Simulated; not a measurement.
# HfS, PBE: a self-consistent calculation at fixed positions

Program: an electronic-structure code (development build), plane waves with its own PAW datasets. The cell is a known structure type with other elements put in, then strained and with its atoms displaced. It was generated, and needn't be a real material.

## Input

Lengths are in Å, energies in eV and positions fractional. Keys for the starting density, mixing and convergence are left out.

```yaml
crystal:
  lattice:
    - [0.038989, 2.71317, 2.626438]
    - [2.694631, 0.032623, 2.632804]
    - [2.726158, 2.751063, 0.001096]
  atoms:
    - { symbol: Hf, position: [0.004211, 0.011006, 0.98888] }
    - { symbol: S, position: [0.487751, 0.519848, 0.506707] }
kpoints:
  mp_grid: { grid: [6, 6, 6], shift: [0.5, 0.0, 0.5] }
magnetization:
  spin_polarized: false
scf:
  occupations: { method: fermi_dirac, width: 0.0313 }
  lower_state_search: "off"
hamiltonian:
  pseudopotentials: { kind: paw }
  xc: pbe
basis:
  ecutwfc: 420
```

## Result

- Free energy: -16625.4317 eV per cell, -8312.7159 eV per atom (its zero depends on the PAW datasets)
- Energy extrapolated to zero smearing: -16625.4283 eV per cell
- Valence electrons: 32
- k-points at the start of the run: 108
- Spin: not polarised

Electrons near each atom are the smooth valence density's integral over a sphere (radii in Å: Hf 1.40, S 1.32). The spheres may overlap, only waves up to 11 Å⁻¹ are summed, and the values aren't ionic charges.

| Atom | Electrons |
|---|---|
| Hf 1 | 23.93 |
| S 2 | 5.56 |

Long-wave Fourier components of the smooth valence density, as its integral over the cell times exp(-iG·r), in electrons:

| h k l | d, Å | Re | Im |
|---|---|---|---|
| 1 1 1 | 3.119 | 15.0 | -0.20 |
| 0 0 1 | 3.117 | 15.0 | 1.38 |
| 0 1 0 | 3.071 | 14.9 | -0.87 |
| 1 0 0 | 3.061 | 14.9 | -0.69 |
| 1 0 1 | 2.715 | 18.3 | 0.78 |
| 0 1 1 | 2.690 | 18.1 | -0.33 |
| 1 1 0 | 2.629 | 17.6 | -1.60 |
| 1 1 2 | 1.936 | 12.4 | 0.42 |
| 0 1 -1 | 1.891 | 11.8 | -1.62 |
| 2 1 1 | 1.887 | 11.9 | -0.59 |
| 1 -1 0 | 1.887 | 11.9 | 0.61 |
| 1 2 1 | 1.883 | 11.8 | -1.20 |
| 1 0 -1 | 1.878 | 11.7 | -1.00 |
| 1 0 2 | 1.643 | 9.03 | 1.06 |

This state isn't known to be the ground state.
